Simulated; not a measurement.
# Se6Sn2Cu4, a composed functional: a self-consistent calculation at fixed positions

Program: an electronic-structure code (development build), plane waves with its own PAW datasets. The cell is disordered. It was generated, and needn't be a real material.

## Input

Lengths are in Å, energies in eV and positions fractional. Keys for the starting density, mixing and convergence are left out.

```yaml
crystal:
  lattice:
    - [5.744596, -0.057801, 0.369373]
    - [-0.193551, 7.119985, 0.672101]
    - [0.702584, 1.19241, 7.046929]
  atoms:
    - { symbol: Se, position: [0.13136, 0.400762, 0.395682] }
    - { symbol: Se, position: [0.866276, 0.605517, 0.770513] }
    - { symbol: Sn, position: [0.64271, 0.481413, 0.478572] }
    - { symbol: Sn, position: [0.87277, 0.225076, 0.161935] }
    - { symbol: Se, position: [0.338341, 0.772351, 0.317374] }
    - { symbol: Se, position: [0.380811, 0.159068, 0.135104] }
    - { symbol: Cu, position: [0.791442, 0.872995, 0.01658] }
    - { symbol: Cu, position: [0.216388, 0.333929, 0.784858] }
    - { symbol: Cu, position: [0.424964, 0.55938, 0.024393] }
    - { symbol: Cu, position: [0.880794, 0.010076, 0.580045] }
    - { symbol: Se, position: [0.413743, 0.100531, 0.51636] }
    - { symbol: Se, position: [0.291432, 0.930975, 0.902815] }
kpoints:
  mp_grid: { grid: [3, 3, 3], shift: [0.5, 0.0, 0.0] }
magnetization:
  spin_polarized: false
scf:
  occupations: { method: fermi_dirac }
  lower_state_search: "off"
hamiltonian:
  pseudopotentials: { kind: paw }
  xc: { exchange: { pbe: 0.75, rpw86: 0.25 }, correlation: pbe }
basis:
  ecutwfc: 420
```

## Result

- Free energy: -71462.2668 eV per cell, -5955.1889 eV per atom (its zero depends on the PAW datasets)
- Energy extrapolated to zero smearing: -71462.1694 eV per cell
- Valence electrons: 200
- k-points at the start of the run: 14
- Spin: not polarised

Electrons near each atom are the smooth valence density's integral over a sphere (radii in Å: Se 1.40, Sn 1.40, Cu 1.40). The spheres may overlap, only waves up to 11 Å⁻¹ are summed, and the values aren't ionic charges.

| Atom | Electrons |
|---|---|
| Se 1 | 14.89 |
| Se 2 | 14.75 |
| Sn 3 | 12.08 |
| Sn 4 | 12.07 |
| Se 5 | 14.81 |
| Se 6 | 14.94 |
| Cu 7 | 18.00 |
| Cu 8 | 18.10 |
| Cu 9 | 18.08 |
| Cu 10 | 18.03 |
| Se 11 | 14.85 |
| Se 12 | 14.79 |

Long-wave Fourier components of the smooth valence density, as its integral over the cell times exp(-iG·r), in electrons:

| h k l | d, Å | Re | Im |
|---|---|---|---|
| 0 1 0 | 6.899 | 6.02 | -10.6 |
| 0 0 1 | 6.840 | 9.34 | 0.62 |
| 1 0 0 | 5.668 | -8.21 | -21.2 |
| 0 1 1 | 5.659 | -2.52 | 16.8 |
| 1 0 1 | 4.789 | -17.2 | 14.5 |
| 1 -1 0 | 4.550 | 22.8 | 13.4 |
| 0 1 -1 | 4.322 | 5.01 | 19.8 |
| 1 1 0 | 4.227 | -17.9 | 1.77 |
| 1 1 1 | 4.178 | -7.29 | -20.1 |
| 1 0 -1 | 4.035 | -5.05 | -23.9 |
| 1 -1 -1 | 3.851 | 0.69 | -15.7 |
| 1 -1 1 | 3.728 | 28.2 | 27.4 |
| 0 2 1 | 3.469 | -21.1 | 29.5 |
| 0 2 0 | 3.449 | 20.3 | 5.74 |

This state isn't known to be the ground state.
